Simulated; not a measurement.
# CrMnCa3, PBE: a self-consistent calculation at fixed positions

Program: an electronic-structure code (development build), plane waves with its own PAW datasets. The cell is a known structure type with other elements put in, at an estimated volume. It was generated, and needn't be a real material.

## Input

Lengths are in Å, energies in eV and positions fractional. Keys for the starting density, mixing and convergence are left out.

```yaml
crystal:
  lattice:
    - [4.826138, 0.0, 0.0]
    - [0.0, 4.826138, 0.0]
    - [0.0, 0.0, 4.826138]
  atoms:
    - { symbol: Cr, position: [0.5, 0.5, 0.5] }
    - { symbol: Mn, position: [0.0, 0.0, 0.0] }
    - { symbol: Ca, position: [0.0, 0.5, 0.5] }
    - { symbol: Ca, position: [0.5, 0.0, 0.5] }
    - { symbol: Ca, position: [0.5, 0.5, 0.0] }
kpoints:
  mp_grid: { grid: [4, 4, 4], shift: [0.5, 0.5, 0.5] }
magnetization:
  spin_polarized: false
scf:
  occupations: { method: fermi_dirac }
  lower_state_search: "off"
hamiltonian:
  pseudopotentials: { kind: paw }
  xc: pbe
basis:
  ecutwfc: 420
```

## Result

- Free energy: -12718.1094 eV per cell, -2543.6219 eV per atom (its zero depends on the PAW datasets)
- Energy extrapolated to zero smearing: -12717.8885 eV per cell
- Valence electrons: 59
- k-points at the start of the run: 4
- Spin: not polarised

Electrons near each atom are the smooth valence density's integral over a sphere (radii in Å: Cr 1.40, Mn 1.40, Ca 1.40). The spheres may overlap, only waves up to 11 Å⁻¹ are summed, and the values aren't ionic charges.

| Atom | Electrons |
|---|---|
| Cr 1 | 13.84 |
| Mn 2 | 13.93 |
| Ca 3 | 8.85 |
| Ca 4 | 8.85 |
| Ca 5 | 8.85 |

Long-wave Fourier components of the smooth valence density, as its integral over the cell times exp(-iG·r), in electrons:

| h k l | d, Å | Re | Im |
|---|---|---|---|
| 0 0 1 | 4.826 | -6.78 | 0.00 |
| 0 1 0 | 4.826 | -6.78 | 0.00 |
| 1 0 0 | 4.826 | -6.78 | 0.00 |
| 0 1 1 | 3.413 | 15.2 | 0.00 |
| 0 1 -1 | 3.413 | 15.2 | 0.00 |
| 1 0 1 | 3.413 | 15.2 | 0.00 |
| 1 0 -1 | 3.413 | 15.2 | 0.00 |
| 1 1 0 | 3.413 | 15.2 | 0.00 |
| 1 -1 0 | 3.413 | 15.2 | 0.00 |
| 1 1 1 | 2.786 | 16.7 | 0.00 |
| 1 1 -1 | 2.786 | 16.7 | 0.00 |
| 1 -1 1 | 2.786 | 16.7 | 0.00 |
| 1 -1 -1 | 2.786 | 16.7 | 0.00 |
| 0 0 2 | 2.413 | 30.6 | 0.00 |

This state isn't known to be the ground state.
